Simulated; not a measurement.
# WPd2Se4, PBE: a self-consistent calculation at fixed positions

Program: an electronic-structure code (development build), plane waves with its own PAW datasets. The cell is a known structure type with other elements put in, then strained and with its atoms displaced. It was generated, and needn't be a real material.

## Input

Lengths are in Å, energies in eV and positions fractional. Keys for the starting density, mixing and convergence are left out.

```yaml
crystal:
  lattice:
    - [-0.003728, 5.855055, -0.133098]
    - [5.74139, -0.003728, -0.168553]
    - [3.024693, 3.048739, -5.472896]
  atoms:
    - { symbol: W, position: [0.994768, 0.98582, 0.012618] }
    - { symbol: Pd, position: [0.009249, 0.504207, 0.998281] }
    - { symbol: Pd, position: [0.521799, 0.999341, 0.980515] }
    - { symbol: Se, position: [0.361217, 0.364961, 0.746993] }
    - { symbol: Se, position: [0.648984, 0.105523, 0.243789] }
    - { symbol: Se, position: [0.891594, 0.886022, 0.75874] }
    - { symbol: Se, position: [0.126641, 0.631756, 0.242099] }
kpoints:
  mp_grid: { grid: [4, 4, 4], shift: [0.0, 0.0, 0.5] }
magnetization:
  spin_polarized: false
scf:
  occupations: { method: fermi_dirac, width: 0.0111 }
  lower_state_search: "off"
hamiltonian:
  pseudopotentials: { kind: paw }
  xc: pbe
basis:
  ecutwfc: 420
```

## Result

- Free energy: -46208.3333 eV per cell, -6601.1905 eV per atom (its zero depends on the PAW datasets)
- Energy extrapolated to zero smearing: -46208.3316 eV per cell
- Valence electrons: 114
- k-points at the start of the run: 32
- Spin: not polarised

Electrons near each atom are the smooth valence density's integral over a sphere (radii in Å: W 1.40, Pd 1.40, Se 1.40). The spheres may overlap, only waves up to 11 Å⁻¹ are summed, and the values aren't ionic charges.

| Atom | Electrons |
|---|---|
| W 1 | 12.83 |
| Pd 2 | 17.54 |
| Pd 3 | 17.51 |
| Se 4 | 15.23 |
| Se 5 | 15.30 |
| Se 6 | 15.29 |
| Se 7 | 15.25 |

Long-wave Fourier components of the smooth valence density, as its integral over the cell times exp(-iG·r), in electrons:

| h k l | d, Å | Re | Im |
|---|---|---|---|
| 0 0 1 | 5.311 | 43.6 | 1.18 |
| 1 0 1 | 5.227 | 15.1 | -0.04 |
| 0 1 1 | 5.174 | 14.5 | 2.88 |
| 1 0 0 | 5.028 | 14.2 | 0.94 |
| 0 1 0 | 4.926 | 13.5 | 1.79 |
| 1 -1 0 | 4.102 | -17.9 | 4.77 |
| 1 1 1 | 4.088 | -17.9 | 2.42 |
| 1 1 2 | 3.362 | -16.9 | -46.6 |
| 1 -1 -1 | 3.262 | -19.7 | -41.1 |
| 1 -1 1 | 3.231 | -14.5 | 44.4 |
| 1 1 0 | 3.130 | -15.1 | 47.7 |
| 0 1 2 | 3.095 | 4.06 | 3.49 |
| 1 0 2 | 3.093 | 3.77 | -1.17 |
| 1 0 -1 | 2.969 | 5.75 | 3.19 |

This state isn't known to be the ground state.
